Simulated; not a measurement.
# SrMgTe3, PBE: a self-consistent calculation at fixed positions

Program: an electronic-structure code (development build), plane waves with its own PAW datasets. The cell is a crystal's, with a point defect. It was generated, and needn't be a real material.

## Input

Lengths are in Å, energies in eV and positions fractional. Keys for the starting density, mixing and convergence are left out.

```yaml
crystal:
  lattice:
    - [-0.049213, 5.018114, -0.036912]
    - [5.112661, -0.049213, 0.061586]
    - [2.448797, 2.534154, -6.935908]
  atoms:
    - { symbol: Sr, position: [0.002674, 0.058433, 0.979619] }
    - { symbol: Mg, position: [0.661114, 0.670784, 0.752577] }
    - { symbol: Te, position: [0.391621, 0.390447, 0.197577] }
    - { symbol: Te, position: [0.731339, 0.230171, 0.53074] }
    - { symbol: Te, position: [0.32121, 0.777042, 0.470151] }
kpoints:
  mp_grid: { grid: [4, 4, 3], shift: [0.0, 0.5, 0.5] }
magnetization:
  spin_polarized: false
scf:
  occupations: { method: gaussian, width: 0.2933 }
  lower_state_search: "off"
hamiltonian:
  pseudopotentials: { kind: paw }
  xc: pbe
basis:
  ecutwfc: 420
```

## Result

- Free energy: -26409.9050 eV per cell, -5281.9810 eV per atom (its zero depends on the PAW datasets)
- Energy extrapolated to zero smearing: -26409.8357 eV per cell
- Valence electrons: 68
- k-points at the start of the run: 24
- Spin: not polarised

Electrons near each atom are the smooth valence density's integral over a sphere (radii in Å: Sr 1.40, Mg 1.40, Te 1.40). The spheres may overlap, only waves up to 11 Å⁻¹ are summed, and the values aren't ionic charges.

| Atom | Electrons |
|---|---|
| Sr 1 | 7.90 |
| Mg 2 | 8.77 |
| Te 3 | 14.03 |
| Te 4 | 14.03 |
| Te 5 | 13.98 |

Long-wave Fourier components of the smooth valence density, as its integral over the cell times exp(-iG·r), in electrons:

| h k l | d, Å | Re | Im |
|---|---|---|---|
| 0 0 1 | 6.946 | -15.1 | -3.27 |
| 0 1 0 | 4.834 | -3.75 | -3.35 |
| 0 1 1 | 4.760 | -10.5 | 1.17 |
| 1 0 1 | 4.740 | -8.90 | 2.72 |
| 1 0 0 | 4.697 | -14.4 | 0.22 |
| 1 -1 0 | 3.615 | 2.29 | 5.36 |
| 1 1 1 | 3.546 | 1.83 | 0.10 |
| 0 0 2 | 3.473 | 8.94 | -5.20 |
| 0 1 -1 | 3.473 | 7.82 | -8.76 |
| 1 0 2 | 3.427 | 13.2 | 4.67 |
| 0 1 2 | 3.392 | 5.87 | 3.10 |
| 1 0 -1 | 3.379 | 24.1 | -7.98 |
| 1 -1 1 | 3.243 | 27.0 | -2.84 |
| 1 -1 -1 | 3.172 | 27.0 | 0.57 |

This state isn't known to be the ground state.
